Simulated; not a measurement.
# Hf6Si6Ni4Ga2Sb2, PBE: a self-consistent calculation at fixed positions

Program: an electronic-structure code (development build), plane waves with its own PAW datasets. The cell is a stack of two films. It was generated, and needn't be a real material.

## Input

Lengths are in Å, energies in eV and positions fractional. Keys for the starting density, mixing and convergence are left out.

```yaml
crystal:
  lattice:
    - [4.032003, -0.086622, -0.029623]
    - [1.923853, 4.168631, -0.037864]
    - [-0.152908, -0.111857, 21.025464]
  atoms:
    - { symbol: Hf, position: [0.893783, 0.296367, 0.283313] }
    - { symbol: Hf, position: [0.621089, 0.884279, 0.623775] }
    - { symbol: Si, position: [0.595499, 0.917303, 0.287028] }
    - { symbol: Si, position: [0.897225, 0.297245, 0.624599] }
    - { symbol: Si, position: [0.887067, 0.337617, 0.423032] }
    - { symbol: Si, position: [0.633717, 0.808308, 0.101366] }
    - { symbol: Si, position: [0.604225, 0.815318, 0.476459] }
    - { symbol: Si, position: [0.882181, 0.365362, 0.151972] }
    - { symbol: Ni, position: [0.470533, 0.143262, 0.387699] }
    - { symbol: Ni, position: [0.023469, 0.008823, 0.061977] }
    - { symbol: Ni, position: [0.047654, 0.997054, 0.50652] }
    - { symbol: Ni, position: [0.493692, 0.133241, 0.180813] }
    - { symbol: Hf, position: [0.183816, 0.727785, 0.3651] }
    - { symbol: Hf, position: [0.296963, 0.402318, 0.048233] }
    - { symbol: Hf, position: [0.353485, 0.426869, 0.528699] }
    - { symbol: Hf, position: [0.157318, 0.728165, 0.198575] }
    - { symbol: Ga, position: [0.588684, 0.192073, 0.74238] }
    - { symbol: Ga, position: [0.882614, 0.515934, 0.894909] }
    - { symbol: Sb, position: [0.925697, 0.518075, 0.782398] }
    - { symbol: Sb, position: [0.228749, 0.878384, 0.932641] }
kpoints:
  mp_grid: { grid: [5, 4, 1], shift: [0.0, 0.5, 0.5] }
magnetization:
  spin_polarized: false
scf:
  occupations: { method: fermi_dirac }
  lower_state_search: "off"
hamiltonian:
  pseudopotentials: { kind: paw }
  xc: pbe
basis:
  ecutwfc: 420
```

## Result

- Free energy: -142042.2790 eV per cell, -7102.1139 eV per atom (its zero depends on the PAW datasets)
- Energy extrapolated to zero smearing: -142042.0924 eV per cell
- Valence electrons: 308
- k-points at the start of the run: 10
- Spin: not polarised

Electrons near each atom are the smooth valence density's integral over a sphere (radii in Å: Hf 1.40, Si 1.40, Ni 1.38, Ga 1.40, Sb 1.40). The spheres may overlap, only waves up to 11 Å⁻¹ are summed, and the values aren't ionic charges.

| Atom | Electrons |
|---|---|
| Hf 1 | 24.30 |
| Hf 2 | 24.06 |
| Si 3 | 3.98 |
| Si 4 | 3.55 |
| Si 5 | 3.89 |
| Si 6 | 4.10 |
| Si 7 | 3.96 |
| Si 8 | 4.07 |
| Ni 9 | 18.33 |
| Ni 10 | 18.11 |
| Ni 11 | 18.27 |
| Ni 12 | 18.41 |
| Hf 13 | 24.17 |
| Hf 14 | 24.01 |
| Hf 15 | 24.08 |
| Hf 16 | 24.25 |
| Ga 17 | 12.06 |
| Ga 18 | 12.20 |
| Sb 19 | 13.30 |
| Sb 20 | 13.15 |

Long-wave Fourier components of the smooth valence density, as its integral over the cell times exp(-iG·r), in electrons:

| h k l | d, Å | Re | Im |
|---|---|---|---|
| 0 0 1 | 21.023 | -20.3 | -55.4 |
| 0 0 2 | 10.511 | 8.95 | -15.6 |
| 0 0 3 | 7.008 | -2.94 | 3.75 |
| 0 0 4 | 5.256 | 3.80 | -22.1 |
| 0 1 0 | 4.209 | 9.77 | -10.6 |
| 0 0 5 | 4.205 | 10.2 | 14.8 |
| 0 1 -1 | 4.136 | -6.03 | 7.37 |
| 0 1 1 | 4.118 | -22.1 | -10.4 |
| 0 1 -2 | 3.922 | 9.48 | 21.8 |
| 0 1 2 | 3.892 | 3.72 | -19.2 |
| 1 0 0 | 3.697 | 11.5 | -39.5 |
| 1 0 -1 | 3.647 | 63.5 | 8.04 |
| 1 0 1 | 3.636 | -14.9 | -24.5 |
| 0 1 -3 | 3.626 | 33.3 | 4.50 |

This state isn't known to be the ground state.
